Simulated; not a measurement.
# Ag7O8N, PBE: a self-consistent calculation at fixed positions

Program: an electronic-structure code (development build), plane waves with its own PAW datasets. The cell is strained, with displaced atoms. It was generated, and needn't be a real material.

## Input

Lengths are in Å, energies in eV and positions fractional. Keys for the starting density, mixing and convergence are left out.

```yaml
crystal:
  lattice:
    - [-0.064999, 4.968603, 4.734059]
    - [4.80841, 0.030332, 4.638728]
    - [5.018071, 5.082933, -0.179329]
  atoms:
    - { symbol: Ag, position: [0.500899, 0.507691, 0.503488] }
    - { symbol: O, position: [0.364118, 0.384925, 0.384263] }
    - { symbol: O, position: [0.120807, 0.636615, 0.621988] }
    - { symbol: O, position: [0.3873, 0.358328, 0.875603] }
    - { symbol: O, position: [0.645528, 0.113004, 0.640478] }
    - { symbol: O, position: [0.862602, 0.341466, 0.389997] }
    - { symbol: O, position: [0.614862, 0.616373, 0.635532] }
    - { symbol: O, position: [0.354778, 0.888623, 0.392302] }
    - { symbol: O, position: [0.629179, 0.627347, 0.127369] }
    - { symbol: "N", position: [0.012975, 0.961742, 0.031034] }
    - { symbol: Ag, position: [0.729439, 0.750365, 0.267909] }
    - { symbol: Ag, position: [0.226785, 0.24872, 0.761089] }
    - { symbol: Ag, position: [0.255316, 0.753031, 0.745753] }
    - { symbol: Ag, position: [0.725814, 0.260686, 0.231149] }
    - { symbol: Ag, position: [0.746489, 0.240709, 0.761788] }
    - { symbol: Ag, position: [0.255432, 0.750117, 0.249076] }
kpoints:
  mp_grid: { grid: [3, 3, 3], shift: [0.5, 0.5, 0.0] }
magnetization:
  spin_polarized: false
scf:
  occupations: { method: fermi_dirac, width: 0.0133 }
  lower_state_search: "off"
hamiltonian:
  pseudopotentials: { kind: paw }
  xc: pbe
basis:
  ecutwfc: 420
```

## Result

- Free energy: -58017.8403 eV per cell, -3626.1150 eV per atom (its zero depends on the PAW datasets)
- Energy extrapolated to zero smearing: -58017.8336 eV per cell
- Valence electrons: 186
- k-points at the start of the run: 14
- Spin: not polarised

Electrons near each atom are the smooth valence density's integral over a sphere (radii in Å: Ag 1.40, O 0.95, N 1.02). The spheres may overlap, only waves up to 11 Å⁻¹ are summed, and the values aren't ionic charges.

| Atom | Electrons |
|---|---|
| Ag 1 | 19.32 |
| O 2 | 5.57 |
| O 3 | 5.51 |
| O 4 | 5.53 |
| O 5 | 5.48 |
| O 6 | 5.49 |
| O 7 | 5.61 |
| O 8 | 5.55 |
| O 9 | 5.58 |
| N 10 | 4.41 |
| Ag 11 | 18.42 |
| Ag 12 | 18.10 |
| Ag 13 | 18.35 |
| Ag 14 | 18.21 |
| Ag 15 | 18.38 |
| Ag 16 | 18.30 |

Long-wave Fourier components of the smooth valence density, as its integral over the cell times exp(-iG·r), in electrons:

| h k l | d, Å | Re | Im |
|---|---|---|---|
| 0 0 1 | 5.861 | -26.2 | 1.14 |
| 1 0 0 | 5.687 | -30.8 | -0.14 |
| 1 1 1 | 5.576 | -25.0 | 1.75 |
| 0 1 0 | 5.535 | -25.5 | 1.13 |
| 1 0 1 | 5.008 | 49.6 | 5.50 |
| 0 1 1 | 4.938 | 51.3 | -4.80 |
| 1 1 0 | 4.770 | 54.0 | -3.12 |
| 1 1 2 | 3.567 | -9.80 | -7.29 |
| 1 0 -1 | 3.531 | -9.71 | -2.76 |
| 0 1 -1 | 3.482 | -10.6 | -6.23 |
| 1 -1 0 | 3.468 | -9.84 | 1.15 |
| 2 1 1 | 3.427 | -10.4 | -5.76 |
| 1 2 1 | 3.338 | -10.2 | -0.40 |
| 1 0 2 | 3.057 | 5.98 | -1.87 |

This state isn't known to be the ground state.
